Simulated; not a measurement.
# Br, a composed functional: a self-consistent calculation at fixed positions

Program: an electronic-structure code (development build), plane waves with its own PAW datasets. The system is an isolated atom, molecule or cluster in a periodic box.

## Input

Lengths are in Å, energies in eV and positions fractional. Keys for the starting density, mixing and convergence are left out.

```yaml
crystal:
  lattice:
    - [10.877556, 0.0, 0.0]
    - [0.0, 9.062275, 0.0]
    - [0.0, 0.0, 11.657343]
  atoms:
    - { symbol: Br, position: [0.434312, 0.772395, 0.015402] }
kpoints:
  mp_grid: { grid: [1, 1, 1], shift: [0.0, 0.0, 0.0] }
magnetization:
  spin_polarized: false
scf:
  occupations: { method: methfessel_paxton, width: 0.2124 }
  lower_state_search: "off"
hamiltonian:
  pseudopotentials: { kind: paw }
  xc:
    exchange: { pbe: { weight: 1.0, kappa: 0.579, mu: 0.178 } }
    correlation: { pbe: { weight: 1.0, beta: 0.0682 } }
basis:
  ecutwfc: 420
```

## Result

- Free energy: -2755.3965 eV per cell, -2755.3965 eV per atom (its zero depends on the PAW datasets)
- Energy extrapolated to zero smearing: -2755.3735 eV per cell
- Valence electrons: 7
- k-points at the start of the run: 1
- Spin: not polarised

Electrons near each atom are the smooth valence density's integral over a sphere (radii in Å: Br 1.40). The spheres may overlap, only waves up to 11 Å⁻¹ are summed, and the values aren't ionic charges.

| Atom | Electrons |
|---|---|
| Br 1 | 5.71 |

Long-wave Fourier components of the smooth valence density, as its integral over the cell times exp(-iG·r), in electrons:

| h k l | d, Å | Re | Im |
|---|---|---|---|
| 0 0 1 | 11.657 | 6.54 | -0.64 |
| 1 0 0 | 10.878 | -5.96 | -2.61 |
| 0 1 0 | 9.062 | 0.89 | 6.25 |
| 1 0 1 | 7.953 | -5.81 | -1.90 |
| 1 0 -1 | 7.953 | -5.34 | -2.99 |
| 0 1 1 | 7.155 | 1.40 | 5.76 |
| 0 1 -1 | 7.155 | 0.26 | 5.93 |
| 1 1 0 | 6.963 | 1.58 | -5.66 |
| 1 -1 0 | 6.963 | -3.09 | 5.00 |
| 1 1 1 | 5.978 | 0.96 | -5.44 |
| 1 1 -1 | 5.978 | 1.99 | -5.15 |
| 1 -1 1 | 5.978 | -2.44 | 4.96 |
| 1 -1 -1 | 5.978 | -3.34 | 4.40 |
| 0 0 2 | 5.829 | 5.35 | -1.05 |

This state isn't known to be the ground state.
